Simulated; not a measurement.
# Sb2Zn2, HSE06 with spin-orbit coupling: a self-consistent calculation at fixed positions

Program: an electronic-structure code (development build), plane waves with its own PAW datasets. The cell is a known structure type with other elements put in, then strained and with its atoms displaced. It was generated, and needn't be a real material.

## Input

Lengths are in Å, energies in eV and positions fractional. Keys for the starting density, mixing and convergence are left out.

```yaml
crystal:
  lattice:
    - [2.075823, 3.569528, -0.110839]
    - [-2.018765, 3.536585, -0.125007]
    - [0.019928, -0.191524, 6.47522]
  atoms:
    - { symbol: Sb, position: [0.323843, 0.327177, 0.24755] }
    - { symbol: Sb, position: [0.684061, 0.647125, 0.750549] }
    - { symbol: Zn, position: [0.989943, 0.018622, 0.009404] }
    - { symbol: Zn, position: [0.995948, 0.997797, 0.501042] }
kpoints:
  mp_grid: { grid: [3, 3, 2], shift: [0, 0, 0] }
magnetization:
  noncollinear: true
  spin_orbit: true
scf:
  occupations: { method: fermi_dirac }
hamiltonian:
  pseudopotentials: { kind: paw_fr }
  xc: hse06
basis:
  ecutwfc: 420
```

## Result

The hybrid ran on the mesh above. Its free energy and density were then corrected to a 5×5×3 mesh, by adding the change that a PBE run showed between the two meshes.

- Free energy: -19609.5274 eV per cell, -4902.3818 eV per atom (its zero depends on the PAW datasets)
- Valence electrons: 54
- k-points at the start of the run: 10
- Spin: spinor wavefunctions, with every site's spin moment under 0.01 μB

Electrons near each atom are the smooth valence density's integral over a sphere (radii in Å: Sb 1.40, Zn 1.40). The spheres may overlap, only waves up to 11 Å⁻¹ are summed, and the values aren't ionic charges.

| Atom | Electrons |
|---|---|
| Sb 1 | 13.03 |
| Sb 2 | 13.01 |
| Zn 3 | 11.16 |
| Zn 4 | 11.14 |

Long-wave Fourier components of the smooth valence density, as its integral over the cell times exp(-iG·r), in electrons:

| h k l | d, Å | Re | Im |
|---|---|---|---|
| 0 0 1 | 6.465 | 0.23 | -0.57 |
| 1 0 0 | 3.571 | 9.76 | 1.02 |
| 1 1 0 | 3.548 | 7.52 | -0.74 |
| 0 1 0 | 3.521 | 7.49 | -1.82 |
| 0 0 2 | 3.233 | -1.32 | -1.38 |
| 1 1 -1 | 3.196 | -15.7 | -1.15 |
| 1 0 -1 | 3.160 | 16.5 | 0.27 |
| 0 1 -1 | 3.142 | 15.3 | 0.47 |
| 1 0 1 | 3.093 | -16.5 | 0.18 |
| 0 1 1 | 3.045 | -15.3 | -2.87 |
| 1 1 1 | 3.031 | 14.9 | -0.31 |
| 1 1 -2 | 2.468 | 22.6 | 1.20 |
| 1 0 -2 | 2.427 | 21.1 | 1.40 |
| 0 1 -2 | 2.427 | 22.8 | 0.76 |

This state isn't known to be the ground state.
